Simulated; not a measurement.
# Sn2CLaCa, a composed functional: a self-consistent calculation at fixed positions

Program: an electronic-structure code (development build), plane waves with its own PAW datasets. The cell is a crystal's, with a point defect. It was generated, and needn't be a real material.

## Input

Lengths are in Å, energies in eV and positions fractional. Keys for the starting density, mixing and convergence are left out.

```yaml
crystal:
  lattice:
    - [0.237958, 5.095584, -0.143132]
    - [5.180888, 0.237958, 0.057417]
    - [2.641931, 2.83502, -6.170687]
  atoms:
    - { symbol: Sn, position: [0.131054, 0.131359, 0.726943] }
    - { symbol: Sn, position: [0.832239, 0.862552, 0.293572] }
    - { symbol: C, position: [0.9851, 0.004028, 0.006821] }
    - { symbol: La, position: [0.737018, 0.22915, 0.502369] }
    - { symbol: Ca, position: [0.255885, 0.726675, 0.488867] }
kpoints:
  mp_grid: { grid: [2, 2, 2], shift: [0, 0, 0] }
magnetization:
  spin_polarized: false
scf:
  occupations: { method: fermi_dirac }
hamiltonian:
  pseudopotentials: { kind: paw }
  xc: { exchange: pbesol, correlation: pbesol, exx: { coeff: 0.095 } }
basis:
  ecutwfc: 420
```

## Result

The hybrid ran on the mesh above. Its free energy and density were then corrected to a 4×4×3 mesh, by adding the change that a PBEsol run showed between the two meshes.

- Free energy: -20125.4919 eV per cell, -4025.0984 eV per atom (its zero depends on the PAW datasets)
- Valence electrons: 53
- k-points at the start of the run: 8
- Spin: not polarised

Electrons near each atom are the smooth valence density's integral over a sphere (radii in Å: Sn 1.40, C 1.06, La 1.40, Ca 1.40). The spheres may overlap, only waves up to 11 Å⁻¹ are summed, and the values aren't ionic charges.

| Atom | Electrons |
|---|---|
| Sn 1 | 13.22 |
| Sn 2 | 13.21 |
| C 3 | 4.23 |
| La 4 | 8.45 |
| Ca 5 | 8.64 |

Long-wave Fourier components of the smooth valence density, as its integral over the cell times exp(-iG·r), in electrons:

| h k l | d, Å | Re | Im |
|---|---|---|---|
| 0 0 1 | 6.119 | -18.2 | -0.29 |
| 0 1 0 | 4.802 | 17.9 | 0.67 |
| 1 0 1 | 4.784 | 18.4 | 1.44 |
| 0 1 1 | 4.713 | 17.1 | -1.25 |
| 1 0 0 | 4.595 | 15.2 | 1.18 |
| 1 1 1 | 3.800 | 10.6 | -0.82 |
| 1 -1 0 | 3.461 | 9.97 | 3.44 |
| 1 0 2 | 3.272 | -12.5 | -1.12 |
| 1 1 2 | 3.263 | 9.23 | 2.26 |
| 0 1 -1 | 3.242 | -13.0 | -2.61 |
| 1 1 0 | 3.195 | 9.02 | 1.28 |
| 0 1 2 | 3.161 | -14.4 | 2.69 |
| 1 0 -1 | 3.094 | -11.8 | -0.95 |
| 1 -1 1 | 3.088 | 10.3 | -0.81 |

This state isn't known to be the ground state.
